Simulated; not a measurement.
# Se2Yb2Bi2, PBE: a self-consistent calculation at fixed positions

Program: an electronic-structure code (development build), plane waves with its own PAW datasets. The cell is a known structure type with other elements put in, then strained and with its atoms displaced. It was generated, and needn't be a real material.

## Input

Lengths are in Å, energies in eV and positions fractional. Keys for the starting density, mixing and convergence are left out.

```yaml
crystal:
  lattice:
    - [4.572498, 0.013053, -0.122983]
    - [0.013053, 4.565816, -0.094921]
    - [-0.204572, -0.157892, 7.400037]
  atoms:
    - { symbol: Se, position: [0.223792, 0.24263, 0.728171] }
    - { symbol: Se, position: [0.702416, 0.770989, 0.28336] }
    - { symbol: Yb, position: [0.225316, 0.208696, 0.138805] }
    - { symbol: Yb, position: [0.725135, 0.760663, 0.850173] }
    - { symbol: Bi, position: [0.778649, 0.271559, 0.49547] }
    - { symbol: Bi, position: [0.273777, 0.762799, 0.495058] }
kpoints:
  mp_grid: { grid: [4, 4, 3], shift: [0.0, 0.0, 0.0] }
magnetization:
  spin_polarized: false
scf:
  occupations: { method: fermi_dirac }
  lower_state_search: "off"
hamiltonian:
  pseudopotentials: { kind: paw }
  xc: pbe
basis:
  ecutwfc: 420
```

## Result

- Free energy: -63321.1581 eV per cell, -10553.5264 eV per atom (its zero depends on the PAW datasets)
- Energy extrapolated to zero smearing: -63321.0502 eV per cell
- Valence electrons: 110
- k-points at the start of the run: 26
- Spin: not polarised

Electrons near each atom are the smooth valence density's integral over a sphere (radii in Å: Se 1.40, Yb 1.40, Bi 1.40). The spheres may overlap, only waves up to 11 Å⁻¹ are summed, and the values aren't ionic charges.

| Atom | Electrons |
|---|---|
| Se 1 | 15.14 |
| Se 2 | 15.18 |
| Yb 3 | 21.99 |
| Yb 4 | 21.99 |
| Bi 5 | 13.01 |
| Bi 6 | 13.03 |

Long-wave Fourier components of the smooth valence density, as its integral over the cell times exp(-iG·r), in electrons:

| h k l | d, Å | Re | Im |
|---|---|---|---|
| 0 0 1 | 7.387 | -4.35 | 0.34 |
| 1 0 0 | 4.567 | -1.46 | -0.51 |
| 0 1 0 | 4.563 | 8.17 | 0.57 |
| 1 0 -1 | 3.983 | 5.49 | -2.84 |
| 0 1 -1 | 3.957 | 8.34 | 2.14 |
| 0 1 1 | 3.811 | -0.38 | -5.24 |
| 1 0 1 | 3.794 | -4.77 | -0.72 |
| 0 0 2 | 3.693 | -12.6 | 2.21 |
| 1 1 0 | 3.234 | -38.9 | -17.4 |
| 1 -1 0 | 3.222 | 38.5 | 9.10 |
| 1 1 -1 | 3.040 | -27.6 | 2.07 |
| 1 -1 -1 | 2.962 | 32.9 | -2.92 |
| 1 0 -2 | 2.951 | 39.8 | 5.11 |
| 1 -1 1 | 2.943 | 30.6 | 0.98 |

This state isn't known to be the ground state.
